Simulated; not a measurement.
# Rb2V2Cl6, RPBE: a self-consistent calculation at fixed positions

Program: an electronic-structure code (development build), plane waves with its own PAW datasets. The cell is a crystal's, with a point defect. It was generated, and needn't be a real material.

## Input

Lengths are in Å, energies in eV and positions fractional. Keys for the starting density, mixing and convergence are left out.

```yaml
crystal:
  lattice:
    - [6.936045, -0.047961, 0.047751]
    - [-3.509558, 6.135021, -0.043339]
    - [0.040531, -0.019076, 5.880656]
  atoms:
    - { symbol: Rb, position: [0.358825, 0.69458, 0.77536] }
    - { symbol: Rb, position: [0.682851, 0.338615, 0.245827] }
    - { symbol: V, position: [0.134291, 0.324148, 0.278145] }
    - { symbol: Cl, position: [0.861738, 0.149941, 0.769636] }
    - { symbol: Cl, position: [0.65848, 0.815895, 0.270417] }
    - { symbol: Cl, position: [0.794553, 0.657674, 0.722208] }
    - { symbol: Cl, position: [0.185181, 0.826522, 0.250136] }
    - { symbol: Cl, position: [0.334167, 0.1672, 0.752548] }
    - { symbol: V, position: [0.992242, 0.009884, 0.006321] }
    - { symbol: Cl, position: [0.993894, 0.98532, 0.509391] }
kpoints:
  mp_grid: { grid: [3, 3, 3], shift: [0.0, 0.5, 0.5] }
magnetization:
  spin_polarized: false
scf:
  occupations: { method: cold, width: 0.0395 }
  lower_state_search: "off"
hamiltonian:
  pseudopotentials: { kind: paw }
  xc: rpbe
basis:
  ecutwfc: 420
```

## Result

- Free energy: -18883.2844 eV per cell, -1888.3284 eV per atom (its zero depends on the PAW datasets)
- Energy extrapolated to zero smearing: -18883.2845 eV per cell
- Valence electrons: 86
- k-points at the start of the run: 14
- Spin: not polarised

Electrons near each atom are the smooth valence density's integral over a sphere (radii in Å: Rb 1.40, V 1.40, Cl 1.28). The spheres may overlap, only waves up to 11 Å⁻¹ are summed, and the values aren't ionic charges.

| Atom | Electrons |
|---|---|
| Rb 1 | 7.47 |
| Rb 2 | 7.47 |
| V 3 | 11.78 |
| Cl 4 | 6.36 |
| Cl 5 | 6.25 |
| Cl 6 | 6.28 |
| Cl 7 | 6.22 |
| Cl 8 | 6.25 |
| V 9 | 12.09 |
| Cl 10 | 6.37 |

Long-wave Fourier components of the smooth valence density, as its integral over the cell times exp(-iG·r), in electrons:

| h k l | d, Å | Re | Im |
|---|---|---|---|
| 0 1 0 | 6.111 | 14.4 | -3.88 |
| 1 -1 0 | 6.067 | 18.8 | 7.96 |
| 1 0 0 | 5.997 | 18.8 | -2.06 |
| 0 0 1 | 5.880 | 3.93 | -5.45 |
| 1 -1 1 | 4.255 | 6.02 | 2.64 |
| 0 1 -1 | 4.250 | 12.3 | -4.36 |
| 0 1 1 | 4.224 | 0.06 | 2.76 |
| 1 0 1 | 4.217 | 1.48 | -5.26 |
| 1 -1 -1 | 4.191 | -0.30 | -0.32 |
| 1 0 -1 | 4.180 | 6.05 | 5.39 |
| 1 -2 0 | 3.534 | 9.94 | 2.67 |
| 1 1 0 | 3.492 | 9.78 | -7.24 |
| 2 -1 0 | 3.467 | 19.0 | 7.90 |
| 0 2 0 | 3.055 | -7.64 | 2.75 |

This state isn't known to be the ground state.
